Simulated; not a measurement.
# O4I2Ag2, BLYP: a self-consistent calculation at fixed positions

Program: an electronic-structure code (development build), plane waves with its own PAW datasets. The cell is a known structure type with other elements put in, at an estimated volume. It was generated, and needn't be a real material.

## Input

Lengths are in Å, energies in eV and positions fractional. Keys for the starting density, mixing and convergence are left out.

```yaml
crystal:
  lattice:
    - [1.837475, 3.182596, 0.0]
    - [-1.837475, 3.182596, 0.0]
    - [0.0, 0.0, 13.912857]
  atoms:
    - { symbol: O, position: [0.3333, 0.3334, 0.0851] }
    - { symbol: O, position: [0.6666, 0.6667, 0.5851] }
    - { symbol: O, position: [0.3333, 0.3334, 0.4149] }
    - { symbol: O, position: [0.6667, 0.6667, 0.9149] }
    - { symbol: I, position: [0.0, 0.0, 0.0] }
    - { symbol: I, position: [0.0, 0.0, 0.5] }
    - { symbol: Ag, position: [0.3333, 0.3334, 0.25] }
    - { symbol: Ag, position: [0.6666, 0.6667, 0.75] }
kpoints:
  mp_grid: { grid: [6, 6, 2], shift: [0.0, 0.0, 0.5] }
magnetization:
  spin_polarized: false
scf:
  occupations: { method: fermi_dirac, width: 0.1046 }
  lower_state_search: "off"
hamiltonian:
  pseudopotentials: { kind: paw }
  xc: blyp
basis:
  ecutwfc: 420
```

## Result

- Free energy: -32537.9801 eV per cell, -4067.2475 eV per atom (its zero depends on the PAW datasets)
- Energy extrapolated to zero smearing: -32537.9131 eV per cell
- Valence electrons: 96
- k-points at the start of the run: 36
- Spin: not polarised

Electrons near each atom are the smooth valence density's integral over a sphere (radii in Å: O 0.95, I 1.40, Ag 1.40). The spheres may overlap, only waves up to 11 Å⁻¹ are summed, and the values aren't ionic charges.

| Atom | Electrons |
|---|---|
| O 1 | 5.45 |
| O 2 | 5.45 |
| O 3 | 5.45 |
| O 4 | 5.45 |
| I 5 | 14.75 |
| I 6 | 14.75 |
| Ag 7 | 17.81 |
| Ag 8 | 17.81 |

Long-wave Fourier components of the smooth valence density, as its integral over the cell times exp(-iG·r), in electrons:

| h k l | d, Å | Re | Im |
|---|---|---|---|
| 0 0 2 | 6.956 | 6.14 | 0.00 |
| 0 0 4 | 3.478 | 39.4 | 0.00 |
| 0 1 0 | 3.183 | -1.33 | 0.01 |
| 1 0 0 | 3.183 | -1.33 | -0.01 |
| 1 1 0 | 3.183 | -1.32 | 0.00 |
| 0 1 1 | 3.103 | -30.3 | 0.01 |
| 0 1 -1 | 3.103 | 30.3 | -0.01 |
| 1 0 1 | 3.103 | -30.3 | -0.01 |
| 1 0 -1 | 3.103 | 30.3 | 0.01 |
| 1 1 1 | 3.103 | 30.3 | 0.00 |
| 1 1 -1 | 3.103 | -30.3 | 0.00 |
| 0 1 2 | 2.894 | 27.5 | 0.00 |
| 0 1 -2 | 2.894 | 27.5 | 0.00 |
| 1 0 2 | 2.894 | 27.5 | 0.01 |

This state isn't known to be the ground state.
